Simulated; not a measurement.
# Au2Y2O4HoPt, r2SCAN: a self-consistent calculation at fixed positions

Program: an electronic-structure code (development build), plane waves with its own PAW datasets. The cell is a stack of two films. It was generated, and needn't be a real material.

## Input

Lengths are in Å, energies in eV and positions fractional. Keys for the starting density, mixing and convergence are left out.

```yaml
crystal:
  lattice:
    - [3.638331, 0.006323, -0.003072]
    - [1.82464, 3.158409, -0.006303]
    - [-0.012948, -0.023196, 15.310456]
  atoms:
    - { symbol: Au, position: [0.599076, 0.320528, 0.060235] }
    - { symbol: Au, position: [0.953615, 0.604078, 0.436964] }
    - { symbol: "Y", position: [0.299256, 0.96595, 0.618837] }
    - { symbol: "Y", position: [0.269272, 0.989397, 0.238507] }
    - { symbol: O, position: [0.61221, 0.3128, 0.678981] }
    - { symbol: O, position: [0.994534, 0.574885, 0.30707] }
    - { symbol: O, position: [0.659999, 0.272618, 0.182995] }
    - { symbol: O, position: [0.986557, 0.602951, 0.5632] }
    - { symbol: Ho, position: [0.68475, 0.784087, 0.942591] }
    - { symbol: Pt, position: [0.095781, 0.074188, 0.828862] }
kpoints:
  mp_grid: { grid: [6, 6, 2], shift: [0.0, 0.0, 0.5] }
magnetization:
  spin_polarized: false
scf:
  occupations: { method: fermi_dirac }
  lower_state_search: standard
hamiltonian:
  pseudopotentials: { kind: paw }
  xc: r2scan
basis:
  ecutwfc: 500
```

## Result

- Free energy: -60192.8442 eV per cell, -6019.2844 eV per atom (its zero depends on the PAW datasets)
- Energy extrapolated to zero smearing: -60192.6751 eV per cell
- Valence electrons: 123
- k-points at the start of the run: 36
- Spin: not polarised

Electrons near each atom are the smooth valence density's integral over a sphere (radii in Å: Au 1.40, Y 1.40, O 0.95, Ho 1.40, Pt 1.40). The spheres may overlap, only waves up to 11 Å⁻¹ are summed, and the values aren't ionic charges.

| Atom | Electrons |
|---|---|
| Au 1 | 18.31 |
| Au 2 | 18.08 |
| Y 3 | 9.00 |
| Y 4 | 9.05 |
| O 5 | 5.64 |
| O 6 | 5.77 |
| O 7 | 5.87 |
| O 8 | 5.82 |
| Ho 9 | 19.26 |
| Pt 10 | 16.89 |

Long-wave Fourier components of the smooth valence density, as its integral over the cell times exp(-iG·r), in electrons:

| h k l | d, Å | Re | Im |
|---|---|---|---|
| 0 0 1 | 15.310 | 13.0 | 2.06 |
| 0 0 2 | 7.655 | 14.0 | 7.14 |
| 0 0 3 | 5.104 | 0.46 | 7.55 |
| 0 0 4 | 3.828 | -3.87 | 4.47 |
| 1 1 0 | 3.157 | -9.41 | -4.92 |
| 0 1 0 | 3.155 | -1.28 | 2.33 |
| 1 0 0 | 3.147 | 6.31 | 13.8 |
| 1 1 -1 | 3.094 | 3.11 | -7.87 |
| 0 1 -1 | 3.092 | 14.7 | -25.7 |
| 1 1 1 | 3.090 | 27.7 | -2.57 |
| 0 1 1 | 3.088 | 11.9 | 4.24 |
| 1 0 1 | 3.083 | -20.6 | 16.7 |
| 1 0 -1 | 3.083 | -28.5 | 14.0 |
| 0 0 5 | 3.062 | 8.93 | -21.6 |

This state isn't known to be the ground state.
